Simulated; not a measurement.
# B2Ru3Er, r2SCAN: a self-consistent calculation at fixed positions

Program: an electronic-structure code (development build), plane waves with its own PAW datasets. The cell is strained, with displaced atoms. It was generated, and needn't be a real material.

## Input

Lengths are in Å, energies in eV and positions fractional. Keys for the starting density, mixing and convergence are left out.

```yaml
crystal:
  lattice:
    - [2.707364, 4.787933, 0.087846]
    - [-2.662875, 4.762247, 0.110058]
    - [-0.012258, 0.063055, 3.04154]
  atoms:
    - { symbol: B, position: [0.345742, 0.33642, 0.01819] }
    - { symbol: B, position: [0.654518, 0.677244, 0.979161] }
    - { symbol: Ru, position: [0.504579, 0.491736, 0.496334] }
    - { symbol: Ru, position: [0.502578, 0.008921, 0.478658] }
    - { symbol: Ru, position: [0.008025, 0.497818, 0.479809] }
    - { symbol: Er, position: [0.992542, 0.000944, 0.986572] }
kpoints:
  mp_grid: { grid: [4, 4, 6], shift: [0.0, 0.0, 0.0] }
magnetization:
  spin_polarized: false
scf:
  occupations: { method: fermi_dirac, width: 0.0305 }
  lower_state_search: standard
hamiltonian:
  pseudopotentials: { kind: paw }
  xc: r2scan
basis:
  ecutwfc: 500
```

## Result

- Free energy: -30084.1661 eV per cell, -5014.0277 eV per atom (its zero depends on the PAW datasets)
- Energy extrapolated to zero smearing: -30084.1359 eV per cell
- Valence electrons: 76
- k-points at the start of the run: 52
- Spin: not polarised

Electrons near each atom are the smooth valence density's integral over a sphere (radii in Å: B 1.15, Ru 1.40, Er 1.40). The spheres may overlap, only waves up to 11 Å⁻¹ are summed, and the values aren't ionic charges.

| Atom | Electrons |
|---|---|
| B 1 | 3.31 |
| B 2 | 3.09 |
| Ru 3 | 15.60 |
| Ru 4 | 15.63 |
| Ru 5 | 15.50 |
| Er 6 | 20.07 |

Long-wave Fourier components of the smooth valence density, as its integral over the cell times exp(-iG·r), in electrons:

| h k l | d, Å | Re | Im |
|---|---|---|---|
| 1 1 0 | 4.772 | 3.27 | 2.57 |
| 1 0 0 | 4.699 | 2.73 | 0.78 |
| 0 1 0 | 4.661 | 3.13 | -1.59 |
| 0 0 1 | 3.039 | -11.8 | -1.54 |
| 2 1 0 | 2.749 | 6.90 | 1.15 |
| 1 2 0 | 2.725 | 7.02 | 0.53 |
| 1 -1 0 | 2.685 | 6.82 | 0.33 |
| 1 1 1 | 2.613 | 20.7 | 2.59 |
| 0 1 1 | 2.579 | 19.9 | 2.20 |
| 1 0 1 | 2.567 | 19.6 | 1.98 |
| 1 0 -1 | 2.537 | 20.1 | -0.70 |
| 1 1 -1 | 2.517 | 19.3 | -3.47 |
| 0 1 -1 | 2.514 | 20.1 | -0.28 |
| 2 2 0 | 2.386 | 33.4 | -0.19 |

This state isn't known to be the ground state.
